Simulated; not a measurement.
# Se4Cu2O10, revPBE: a self-consistent calculation at fixed positions

Program: an electronic-structure code (development build), plane waves with its own PAW datasets. The cell is disordered. It was generated, and needn't be a real material.

## Input

Lengths are in Å, energies in eV and positions fractional. Keys for the starting density, mixing and convergence are left out.

```yaml
crystal:
  lattice:
    - [6.947276, 1.759275, 0.096149]
    - [0.104564, 5.522602, -0.631373]
    - [-0.377552, -0.108564, 6.453757]
  atoms:
    - { symbol: Se, position: [0.252634, 0.059703, 0.381226] }
    - { symbol: Se, position: [0.821802, 0.10262, 0.825728] }
    - { symbol: Se, position: [0.842022, 0.300808, 0.308489] }
    - { symbol: Se, position: [0.510485, 0.85686, 0.713026] }
    - { symbol: Cu, position: [0.40671, 0.484215, 0.252584] }
    - { symbol: Cu, position: [0.064672, 0.662573, 0.557712] }
    - { symbol: O, position: [0.317221, 0.303092, 0.718458] }
    - { symbol: O, position: [0.887112, 0.783927, 0.207766] }
    - { symbol: O, position: [0.71048, 0.982269, 0.45839] }
    - { symbol: O, position: [0.572174, 0.359021, 0.602831] }
    - { symbol: O, position: [0.067268, 0.455039, 0.901538] }
    - { symbol: O, position: [0.605265, 0.520207, 0.941477] }
    - { symbol: O, position: [0.303346, 0.648886, 0.89262] }
    - { symbol: O, position: [0.537734, 0.93763, 0.138107] }
    - { symbol: O, position: [0.088584, 0.917989, 0.060347] }
    - { symbol: O, position: [0.273762, 0.148509, 0.010534] }
kpoints:
  mp_grid: { grid: [3, 4, 3], shift: [0.0, 0.0, 0.0] }
magnetization:
  spin_polarized: false
scf:
  occupations: { method: fermi_dirac }
  lower_state_search: "off"
hamiltonian:
  pseudopotentials: { kind: paw }
  xc: revpbe
basis:
  ecutwfc: 420
```

## Result

- Free energy: -40793.0972 eV per cell, -2549.5686 eV per atom (its zero depends on the PAW datasets)
- Energy extrapolated to zero smearing: -40792.8701 eV per cell
- Valence electrons: 162
- k-points at the start of the run: 19
- Spin: not polarised

Electrons near each atom are the smooth valence density's integral over a sphere (radii in Å: Se 1.40, Cu 1.40, O 0.95). The spheres may overlap, only waves up to 11 Å⁻¹ are summed, and the values aren't ionic charges.

| Atom | Electrons |
|---|---|
| Se 1 | 14.48 |
| Se 2 | 14.38 |
| Se 3 | 14.42 |
| Se 4 | 14.36 |
| Cu 5 | 17.76 |
| Cu 6 | 17.79 |
| O 7 | 5.20 |
| O 8 | 5.18 |
| O 9 | 5.23 |
| O 10 | 5.25 |
| O 11 | 5.17 |
| O 12 | 5.22 |
| O 13 | 5.19 |
| O 14 | 5.19 |
| O 15 | 5.21 |
| O 16 | 5.19 |

Long-wave Fourier components of the smooth valence density, as its integral over the cell times exp(-iG·r), in electrons:

| h k l | d, Å | Re | Im |
|---|---|---|---|
| 1 0 0 | 6.919 | -6.11 | -10.0 |
| 0 0 1 | 6.409 | -10.1 | -3.86 |
| 0 1 0 | 5.327 | 2.40 | -2.18 |
| 1 1 0 | 4.868 | 12.2 | 11.2 |
| 1 0 -1 | 4.734 | 0.57 | 3.77 |
| 1 0 1 | 4.670 | -11.9 | 2.04 |
| 0 1 -1 | 4.370 | 12.9 | -11.8 |
| 1 1 -1 | 4.127 | 16.4 | 1.40 |
| 0 1 1 | 3.869 | -10.0 | 3.59 |
| 1 -1 0 | 3.778 | -6.94 | 8.38 |
| 1 1 1 | 3.667 | -0.66 | -18.3 |
| 2 0 0 | 3.459 | 3.29 | 13.7 |
| 1 -1 1 | 3.374 | -0.37 | -2.81 |
| 2 1 0 | 3.316 | 2.08 | 29.5 |

This state isn't known to be the ground state.
